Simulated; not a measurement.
# O8In2Ag4Y2, a composed functional: a self-consistent calculation at fixed positions

Program: an electronic-structure code (development build), plane waves with its own PAW datasets. The cell is a stack of two films. It was generated, and needn't be a real material.

## Input

Lengths are in Å, energies in eV and positions fractional. Keys for the starting density, mixing and convergence are left out.

```yaml
crystal:
  lattice:
    - [3.583439, -0.038795, 0.064441]
    - [1.825315, -2.995067, 0.056764]
    - [0.478196, -0.210307, 25.875616]
  atoms:
    - { symbol: O, position: [0.397731, 0.953941, 0.017658] }
    - { symbol: O, position: [0.750669, 0.282148, 0.257197] }
    - { symbol: O, position: [0.401142, 0.934858, 0.173562] }
    - { symbol: O, position: [0.786416, 0.250767, 0.417859] }
    - { symbol: In, position: [0.047341, 0.623536, 0.447981] }
    - { symbol: In, position: [0.019431, 0.645257, 0.205406] }
    - { symbol: Ag, position: [0.421793, 0.961495, 0.101092] }
    - { symbol: Ag, position: [0.7004, 0.255521, 0.327678] }
    - { symbol: "Y", position: [0.972226, 0.158564, 0.90074] }
    - { symbol: "Y", position: [0.903686, 0.148078, 0.644066] }
    - { symbol: Ag, position: [0.580208, 0.801486, 0.519504] }
    - { symbol: Ag, position: [0.295491, 0.436014, 0.772542] }
    - { symbol: O, position: [0.560084, 0.862223, 0.94632] }
    - { symbol: O, position: [0.23514, 0.478827, 0.686289] }
    - { symbol: O, position: [0.501849, 0.872559, 0.601571] }
    - { symbol: O, position: [0.264779, 0.518942, 0.861847] }
kpoints:
  mp_grid: { grid: [6, 6, 1], shift: [0.0, 0.5, 0.5] }
magnetization:
  spin_polarized: false
scf:
  occupations: { method: fermi_dirac }
  lower_state_search: "off"
hamiltonian:
  pseudopotentials: { kind: paw }
  xc:
    exchange: { pbe: { weight: 1.0, kappa: 1.285, mu: 0.1887 } }
    correlation: lda
basis:
  ecutwfc: 420
```

## Result

- Free energy: -54108.4100 eV per cell, -3381.7756 eV per atom (its zero depends on the PAW datasets)
- Energy extrapolated to zero smearing: -54108.3351 eV per cell
- Valence electrons: 172
- k-points at the start of the run: 18
- Spin: not polarised

Electrons near each atom are the smooth valence density's integral over a sphere (radii in Å: O 0.95, In 1.40, Ag 1.40, Y 1.40). The spheres may overlap, only waves up to 11 Å⁻¹ are summed, and the values aren't ionic charges.

| Atom | Electrons |
|---|---|
| O 1 | 5.29 |
| O 2 | 5.70 |
| O 3 | 5.78 |
| O 4 | 5.69 |
| In 5 | 11.79 |
| In 6 | 11.41 |
| Ag 7 | 18.25 |
| Ag 8 | 18.31 |
| Y 9 | 9.04 |
| Y 10 | 9.05 |
| Ag 11 | 18.24 |
| Ag 12 | 17.86 |
| O 13 | 5.57 |
| O 14 | 5.70 |
| O 15 | 5.75 |
| O 16 | 5.71 |

Long-wave Fourier components of the smooth valence density, as its integral over the cell times exp(-iG·r), in electrons:

| h k l | d, Å | Re | Im |
|---|---|---|---|
| 0 0 1 | 25.860 | -10.6 | -7.78 |
| 0 0 2 | 12.930 | -3.67 | -1.88 |
| 0 0 3 | 8.620 | -15.6 | -3.32 |
| 0 0 4 | 6.465 | -1.02 | 0.54 |
| 0 0 5 | 5.172 | -15.7 | 5.22 |
| 0 0 6 | 4.310 | -0.40 | 11.7 |
| 0 0 7 | 3.694 | -25.2 | -11.9 |
| 0 0 8 | 3.232 | -0.72 | -4.47 |
| 1 1 0 | 3.098 | -10.3 | 0.88 |
| 1 1 1 | 3.090 | -21.7 | -11.9 |
| 1 1 -1 | 3.062 | 1.91 | -2.75 |
| 1 1 2 | 3.040 | -45.0 | -4.77 |
| 1 0 0 | 3.039 | -20.3 | -2.92 |
| 1 0 1 | 3.026 | 18.5 | -23.9 |

This state isn't known to be the ground state.
